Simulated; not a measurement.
# Mg2C2O6, r2SCAN: a self-consistent calculation at fixed positions

Program: an electronic-structure code (development build), plane waves with its own PAW datasets. The cell matches entry 9000975 of the Crystallography Open Database, at 1.047 times its volume per atom.

## Input

Lengths are in Å, energies in eV and positions fractional. Keys for the starting density, mixing and convergence are left out.

```yaml
crystal:
  lattice:
    - [2.36068719, 1.36294402, 5.13969831]
    - [-2.36068719, 1.36294402, 5.13969831]
    - [0.0, -2.72588804, 5.13969831]
  atoms:
    - { symbol: Mg, position: [0.0, 0.0, 0.0] }
    - { symbol: Mg, position: [0.5, 0.5, 0.5] }
    - { symbol: C, position: [0.25, 0.25, 0.25] }
    - { symbol: C, position: [0.75, 0.75, 0.75] }
    - { symbol: O, position: [0.5264, 0.9736, 0.25] }
    - { symbol: O, position: [0.25, 0.5264, 0.9736] }
    - { symbol: O, position: [0.9736, 0.25, 0.5264] }
    - { symbol: O, position: [0.4736, 0.0264, 0.75] }
    - { symbol: O, position: [0.75, 0.4736, 0.0264] }
    - { symbol: O, position: [0.0264, 0.75, 0.4736] }
kpoints:
  mp_grid: { grid: [5, 5, 5], shift: [0.0, 0.0, 0.0] }
magnetization:
  spin_polarized: false
scf:
  occupations: { method: tetrahedron }
  lower_state_search: "off"
hamiltonian:
  pseudopotentials: { kind: paw }
  xc: r2scan
basis:
  ecutwfc: 500
```

## Result

- Free energy: -7773.9695 eV per cell, -777.3969 eV per atom (its zero depends on the PAW datasets)
- Valence electrons: 64
- k-points at the start of the run: 19
- Spin: not polarised

Electrons near each atom are the smooth valence density's integral over a sphere (radii in Å: Mg 1.40, C 1.06, O 0.95). The spheres may overlap, only waves up to 11 Å⁻¹ are summed, and the values aren't ionic charges.

| Atom | Electrons |
|---|---|
| Mg 1 | 9.24 |
| Mg 2 | 9.24 |
| C 3 | 5.72 |
| C 4 | 5.72 |
| O 5 | 5.99 |
| O 6 | 5.99 |
| O 7 | 5.99 |
| O 8 | 5.99 |
| O 9 | 5.99 |
| O 10 | 5.99 |

Long-wave Fourier components of the smooth valence density, as its integral over the cell times exp(-iG·r), in electrons:

| h k l | d, Å | Re | Im |
|---|---|---|---|
| 0 1 1 | 3.612 | 3.86 | 0.00 |
| 1 0 1 | 3.612 | 3.86 | 0.00 |
| 1 1 0 | 3.612 | 3.86 | 0.00 |
| 1 1 2 | 2.805 | 23.0 | 0.00 |
| 1 2 1 | 2.805 | 23.0 | 0.00 |
| 2 1 1 | 2.805 | 23.0 | 0.00 |
| 2 2 2 | 2.570 | -14.3 | 0.00 |
| 1 -1 0 | 2.361 | 5.98 | 0.00 |
| 0 1 -1 | 2.361 | 5.98 | 0.00 |
| 1 0 -1 | 2.361 | 5.98 | 0.00 |
| 0 2 1 | 2.145 | 15.4 | 0.00 |
| 2 0 1 | 2.145 | -15.4 | 0.00 |
| 0 1 2 | 2.145 | -15.4 | 0.00 |
| 1 0 2 | 2.145 | 15.4 | 0.00 |

This state isn't known to be the ground state.
